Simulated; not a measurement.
# Nd4S8Cu4, PBE: a self-consistent calculation at fixed positions

Program: an electronic-structure code (development build), plane waves with its own PAW datasets. The cell is a crystal's, with a point defect. It was generated, and needn't be a real material.

## Input

Lengths are in Å, energies in eV and positions fractional. Keys for the starting density, mixing and convergence are left out.

```yaml
crystal:
  lattice:
    - [6.542081, 0.029072, 0.083153]
    - [0.031995, 7.434589, -0.138556]
    - [-0.930997, -0.134897, 6.78166]
  atoms:
    - { symbol: Nd, position: [0.824506, 0.080816, 0.206493] }
    - { symbol: Nd, position: [0.188611, 0.542636, 0.282446] }
    - { symbol: Nd, position: [0.162873, 0.939517, 0.825166] }
    - { symbol: Nd, position: [0.825665, 0.454323, 0.716719] }
    - { symbol: S, position: [0.396208, 0.621715, 0.720973] }
    - { symbol: S, position: [0.587086, 0.089652, 0.753883] }
    - { symbol: S, position: [0.567738, 0.383242, 0.283335] }
    - { symbol: S, position: [0.41996, 0.891953, 0.219946] }
    - { symbol: Cu, position: [0.412574, 0.187068, 0.418679] }
    - { symbol: Cu, position: [0.593096, 0.667775, 0.054666] }
    - { symbol: Cu, position: [0.566449, 0.85999, 0.607966] }
    - { symbol: S, position: [0.414474, 0.383511, 0.909869] }
    - { symbol: Cu, position: [0.084779, 0.19698, 0.502297] }
    - { symbol: S, position: [0.957958, 0.731032, 0.991768] }
    - { symbol: S, position: [0.926832, 0.789148, 0.502703] }
    - { symbol: S, position: [0.075987, 0.276073, 0.004793] }
kpoints:
  mp_grid: { grid: [3, 3, 3], shift: [0.5, 0.0, 0.5] }
magnetization:
  spin_polarized: false
scf:
  occupations: { method: fermi_dirac }
  lower_state_search: "off"
hamiltonian:
  pseudopotentials: { kind: paw }
  xc: pbe
basis:
  ecutwfc: 420
```

## Result

- Free energy: -63048.0297 eV per cell, -3940.5019 eV per atom (its zero depends on the PAW datasets)
- Energy extrapolated to zero smearing: -63046.7934 eV per cell
- Valence electrons: 180
- k-points at the start of the run: 14
- Spin: not polarised

Electrons near each atom are the smooth valence density's integral over a sphere (radii in Å: Nd 1.40, S 1.32, Cu 1.40). The spheres may overlap, only waves up to 11 Å⁻¹ are summed, and the values aren't ionic charges.

| Atom | Electrons |
|---|---|
| Nd 1 | 11.54 |
| Nd 2 | 11.53 |
| Nd 3 | 11.61 |
| Nd 4 | 11.48 |
| S 5 | 5.44 |
| S 6 | 5.61 |
| S 7 | 5.49 |
| S 8 | 5.32 |
| Cu 9 | 18.73 |
| Cu 10 | 18.43 |
| Cu 11 | 18.91 |
| S 12 | 5.28 |
| Cu 13 | 18.51 |
| S 14 | 5.51 |
| S 15 | 5.32 |
| S 16 | 5.46 |

Long-wave Fourier components of the smooth valence density, as its integral over the cell times exp(-iG·r), in electrons:

| h k l | d, Å | Re | Im |
|---|---|---|---|
| 0 1 0 | 7.430 | 10.8 | -3.48 |
| 0 0 1 | 6.789 | -18.4 | -1.15 |
| 1 0 0 | 6.493 | -17.8 | -3.41 |
| 0 1 -1 | 5.110 | -6.95 | 22.6 |
| 1 0 -1 | 5.011 | 6.40 | 11.2 |
| 0 1 1 | 4.920 | -33.1 | 32.9 |
| 1 1 0 | 4.898 | -19.2 | -21.7 |
| 1 -1 0 | 4.880 | 17.2 | 15.7 |
| 1 0 1 | 4.428 | -5.61 | 15.5 |
| 1 1 -1 | 4.215 | 3.84 | -0.92 |
| 1 -1 -1 | 4.096 | -2.14 | 5.74 |
| 1 -1 1 | 3.841 | 13.9 | -7.84 |
| 1 1 1 | 3.767 | 47.9 | -7.10 |
| 0 2 0 | 3.715 | -17.4 | -14.3 |

This state isn't known to be the ground state.
